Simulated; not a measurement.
# Cu2FeSnS4, PBE with spin-orbit coupling: a self-consistent calculation at fixed positions

Program: an electronic-structure code (development build), plane waves with its own PAW datasets. The cell matches entry 9004745 of the Crystallography Open Database, at 1.044 times its volume per atom.

## Input

Lengths are in Å, energies in eV and positions fractional. Keys for the starting density, mixing and convergence are left out.

```yaml
crystal:
  lattice:
    - [0.0, 5.527331, 0.0]
    - [5.527331, 0.0, 0.0]
    - [2.763665, 2.763665, -5.439595]
  atoms:
    - { symbol: Cu, position: [0.75, 0.25, 0.5], spin: 1, spin_axis: [0.0, 1.0, 0.0] }
    - { symbol: Cu, position: [0.25, 0.75, 0.5], spin: 1, spin_axis: [0.0, 1.0, 0.0] }
    - { symbol: Fe, position: [0.0, 0.0, 0.0], spin: 4, spin_axis: [0.0, 1.0, 0.0] }
    - { symbol: Sn, position: [0.5, 0.5, 0.0] }
    - { symbol: S, position: [0.62593, 0.62593, 0.25976] }
    - { symbol: S, position: [0.37407, 0.88569, 0.74024] }
    - { symbol: S, position: [0.11431, 0.11431, 0.25976] }
    - { symbol: S, position: [0.88569, 0.37407, 0.74024] }
kpoints:
  mp_grid: { grid: [4, 4, 4], shift: [0.0, 0.0, 0.0] }
magnetization:
  noncollinear: true
  spin_orbit: true
scf:
  occupations: { method: fermi_dirac }
hamiltonian:
  pseudopotentials: { kind: paw_fr }
  xc: pbe
basis:
  ecutwfc: 420
```

## Result

- Free energy: -27369.0009 eV per cell, -3421.1251 eV per atom (its zero depends on the PAW datasets)
- Energy extrapolated to zero smearing: -27368.9579 eV per cell
- Valence electrons: 92
- k-points at the start of the run: 26
- Spin: spinor wavefunctions
- Total spin moment of the cell: about (0.0, 3.9, 0.0) μB

Electrons near each atom are the smooth valence density's integral over a sphere (radii in Å: Cu 1.40, Fe 1.40, Sn 1.40, S 1.32). The spheres may overlap, only waves up to 11 Å⁻¹ are summed, and the values aren't ionic charges. The spin moments are the program's own, under a smooth weight round each atom that overlaps its neighbours', so an atom can show some of a neighbour's spin and they needn't add up to the total.

| Atom | Electrons | Spin moment (x, y, z), μB |
|---|---|---|
| Cu 1 | 18.61 | 0.00, 0.09, 0.00 |
| Cu 2 | 18.61 | 0.00, 0.09, 0.00 |
| Fe 3 | 15.36 | 0.00, 3.05, 0.00 |
| Sn 4 | 12.34 | 0.00, 0.01, 0.00 |
| S 5 | 5.42 | 0.00, 0.08, 0.00 |
| S 6 | 5.42 | 0.00, 0.08, 0.00 |
| S 7 | 5.42 | 0.00, 0.08, 0.00 |
| S 8 | 5.42 | 0.00, 0.08, 0.00 |

Long-wave Fourier components of the smooth valence density, as its integral over the cell times exp(-iG·r), in electrons:

| h k l | d, Å | Re | Im |
|---|---|---|---|
| 0 0 1 | 5.440 | -10.3 | 0.00 |
| 0 1 1 | 4.928 | 3.31 | 0.00 |
| 1 0 1 | 4.928 | 3.31 | 0.00 |
| 0 1 0 | 4.928 | 3.31 | 0.00 |
| 1 0 0 | 4.928 | 3.31 | 0.00 |
| 1 1 1 | 3.908 | -9.59 | 0.00 |
| 1 -1 0 | 3.908 | -9.59 | 0.00 |
| 1 1 2 | 3.174 | 50.0 | 11.5 |
| 1 1 0 | 3.174 | 50.0 | -11.5 |
| 1 -1 1 | 3.174 | 50.0 | -11.5 |
| 1 -1 -1 | 3.174 | 50.0 | 11.5 |
| 0 1 2 | 3.032 | 2.98 | 0.00 |
| 0 1 -1 | 3.032 | 2.98 | 0.00 |
| 1 0 2 | 3.032 | 2.98 | 0.00 |

This state isn't known to be the ground state.
